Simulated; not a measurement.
# SnYNi2, r2SCAN: a self-consistent calculation at fixed positions

Program: an electronic-structure code (development build), plane waves with its own PAW datasets. The cell is a known structure type with other elements put in, then strained and with its atoms displaced. It was generated, and needn't be a real material.

## Input

Lengths are in Å, energies in eV and positions fractional. Keys for the starting density, mixing and convergence are left out.

```yaml
crystal:
  lattice:
    - [-0.023692, 3.311216, 3.292845]
    - [3.349971, -0.042069, 3.311221]
    - [3.349192, 3.328814, -0.04129]
  atoms:
    - { symbol: Sn, position: [0.99441, 0.995029, 0.004576] }
    - { symbol: "Y", position: [0.499912, 0.50901, 0.488749] }
    - { symbol: Ni, position: [0.24325, 0.2613, 0.245123] }
    - { symbol: Ni, position: [0.757643, 0.739407, 0.763526] }
kpoints:
  mp_grid: { grid: [5, 5, 5], shift: [0.0, 0.5, 0.5] }
magnetization:
  spin_polarized: false
scf:
  occupations: { method: fermi_dirac }
  lower_state_search: "off"
hamiltonian:
  pseudopotentials: { kind: paw }
  xc: r2scan
basis:
  ecutwfc: 500
```

## Result

- Free energy: -21590.4520 eV per cell, -5397.6130 eV per atom (its zero depends on the PAW datasets)
- Energy extrapolated to zero smearing: -21590.4051 eV per cell
- Valence electrons: 61
- k-points at the start of the run: 63
- Spin: not polarised

Electrons near each atom are the smooth valence density's integral over a sphere (radii in Å: Sn 1.40, Y 1.40, Ni 1.38). The spheres may overlap, only waves up to 11 Å⁻¹ are summed, and the values aren't ionic charges.

| Atom | Electrons |
|---|---|
| Sn 1 | 12.25 |
| Y 2 | 8.91 |
| Ni 3 | 17.45 |
| Ni 4 | 17.46 |

Long-wave Fourier components of the smooth valence density, as its integral over the cell times exp(-iG·r), in electrons:

| h k l | d, Å | Re | Im |
|---|---|---|---|
| 0 1 0 | 3.882 | 1.03 | 0.70 |
| 0 0 1 | 3.881 | 4.89 | -0.81 |
| 1 0 0 | 3.853 | 4.48 | 0.34 |
| 1 1 1 | 3.817 | 2.07 | 0.30 |
| 0 1 1 | 3.361 | -13.9 | 0.96 |
| 1 0 1 | 3.341 | -13.8 | 1.35 |
| 1 1 0 | 3.322 | -13.9 | 0.40 |
| 1 -1 0 | 2.378 | 34.0 | 0.23 |
| 0 1 -1 | 2.377 | 33.9 | 0.50 |
| 1 0 -1 | 2.371 | 34.0 | 0.73 |
| 1 1 2 | 2.361 | 33.8 | -1.04 |
| 1 2 1 | 2.355 | 33.8 | -0.54 |
| 2 1 1 | 2.335 | 33.5 | -0.32 |
| 1 -1 -1 | 2.028 | 1.19 | 0.18 |

This state isn't known to be the ground state.
